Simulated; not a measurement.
# Hg4Ce2, PBE: a self-consistent calculation at fixed positions

Program: an electronic-structure code (development build), plane waves with its own PAW datasets. The cell is a known structure type with other elements put in, then strained and with its atoms displaced. It was generated, and needn't be a real material.

## Input

Lengths are in Å, energies in eV and positions fractional. Keys for the starting density, mixing and convergence are left out.

```yaml
crystal:
  lattice:
    - [0.062858, 4.18581, 4.233148]
    - [4.371715, -0.075944, 4.37195]
    - [4.298836, 4.251733, -0.003065]
  atoms:
    - { symbol: Hg, position: [0.632696, 0.596194, 0.630383] }
    - { symbol: Hg, position: [0.13341, 0.636062, 0.62623] }
    - { symbol: Hg, position: [0.655208, 0.59192, 0.125727] }
    - { symbol: Hg, position: [0.607331, 0.132519, 0.602151] }
    - { symbol: Ce, position: [0.982563, 0.994752, 0.025996] }
    - { symbol: Ce, position: [0.220915, 0.250579, 0.250165] }
kpoints:
  mp_grid: { grid: [4, 4, 4], shift: [0.0, 0.5, 0.0] }
magnetization:
  spin_polarized: false
scf:
  occupations: { method: fermi_dirac }
  lower_state_search: "off"
hamiltonian:
  pseudopotentials: { kind: paw }
  xc: pbe
basis:
  ecutwfc: 420
```

## Result

- Free energy: -68406.1722 eV per cell, -11401.0287 eV per atom (its zero depends on the PAW datasets)
- Energy extrapolated to zero smearing: -68405.8559 eV per cell
- Valence electrons: 104
- k-points at the start of the run: 32
- Spin: not polarised

Electrons near each atom are the smooth valence density's integral over a sphere (radii in Å: Hg 1.40, Ce 1.40). The spheres may overlap, only waves up to 11 Å⁻¹ are summed, and the values aren't ionic charges.

| Atom | Electrons |
|---|---|
| Hg 1 | 18.63 |
| Hg 2 | 18.63 |
| Hg 3 | 18.64 |
| Hg 4 | 18.63 |
| Ce 5 | 9.28 |
| Ce 6 | 9.29 |

Long-wave Fourier components of the smooth valence density, as its integral over the cell times exp(-iG·r), in electrons:

| h k l | d, Å | Re | Im |
|---|---|---|---|
| 0 1 0 | 5.061 | -19.3 | 11.0 |
| 0 0 1 | 4.949 | -16.7 | 12.7 |
| 1 1 1 | 4.943 | -16.7 | -15.3 |
| 1 0 0 | 4.848 | -12.8 | 17.0 |
| 0 1 1 | 4.302 | -3.68 | -1.10 |
| 1 1 0 | 4.301 | 3.30 | -0.27 |
| 1 0 1 | 4.255 | 6.72 | -1.49 |
| 1 2 1 | 3.091 | 9.48 | -4.48 |
| 0 1 -1 | 3.076 | 9.50 | 2.56 |
| 1 -1 0 | 3.028 | 7.89 | -8.72 |
| 1 1 2 | 3.023 | 8.10 | 1.64 |
| 1 0 -1 | 2.995 | 8.95 | 4.37 |
| 2 1 1 | 2.976 | 7.95 | 5.35 |
| 1 2 0 | 2.638 | 12.4 | 25.2 |

This state isn't known to be the ground state.
